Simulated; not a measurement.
# S2Cu2, LDA: a self-consistent calculation at fixed positions

Program: an electronic-structure code (development build), plane waves with its own PAW datasets. The cell is a known structure type with other elements put in, at an estimated volume. It was generated, and needn't be a real material.

## Input

Lengths are in Å, energies in eV and positions fractional. Keys for the starting density, mixing and convergence are left out.

```yaml
crystal:
  lattice:
    - [1.79745736, 3.11328399, 0.0]
    - [-1.79745736, 3.11328399, 0.0]
    - [0.0, 0.0, 5.8429491]
  atoms:
    - { symbol: S, position: [0.3333, 0.3334, 0.25] }
    - { symbol: S, position: [0.6666, 0.6667, 0.75] }
    - { symbol: Cu, position: [0.0, 0.0, 0.0] }
    - { symbol: Cu, position: [0.0, 0.0, 0.5] }
kpoints:
  mp_grid: { grid: [6, 6, 3], shift: [0.0, 0.0, 0.0] }
magnetization:
  spin_polarized: false
scf:
  occupations: { method: fermi_dirac }
  lower_state_search: "off"
hamiltonian:
  pseudopotentials: { kind: paw }
  xc: lda
basis:
  ecutwfc: 420
```

## Result

- Free energy: -14850.3537 eV per cell, -3712.5884 eV per atom (its zero depends on the PAW datasets)
- Energy extrapolated to zero smearing: -14850.2984 eV per cell
- Valence electrons: 50
- k-points at the start of the run: 26
- Spin: not polarised

Electrons near each atom are the smooth valence density's integral over a sphere (radii in Å: S 1.32, Cu 1.40). The spheres may overlap, only waves up to 11 Å⁻¹ are summed, and the values aren't ionic charges.

| Atom | Electrons |
|---|---|
| S 1 | 5.24 |
| S 2 | 5.24 |
| Cu 3 | 18.40 |
| Cu 4 | 18.40 |

Long-wave Fourier components of the smooth valence density, as its integral over the cell times exp(-iG·r), in electrons:

| h k l | d, Å | Re | Im |
|---|---|---|---|
| 0 1 0 | 3.113 | 26.8 | 0.00 |
| 1 0 0 | 3.113 | 26.8 | 0.00 |
| 1 1 0 | 3.113 | 26.8 | 0.00 |
| 0 0 2 | 2.921 | 23.8 | 0.00 |
| 0 1 1 | 2.748 | -3.75 | 0.00 |
| 0 1 -1 | 2.748 | 3.75 | 0.00 |
| 1 0 1 | 2.748 | -3.75 | 0.00 |
| 1 0 -1 | 2.748 | 3.75 | 0.00 |
| 1 1 1 | 2.748 | 3.75 | 0.00 |
| 1 1 -1 | 2.748 | -3.75 | 0.00 |
| 0 1 2 | 2.130 | 24.8 | 0.00 |
| 0 1 -2 | 2.130 | 24.8 | 0.00 |
| 1 0 2 | 2.130 | 24.8 | 0.00 |
| 1 0 -2 | 2.130 | 24.8 | 0.00 |

This state isn't known to be the ground state.
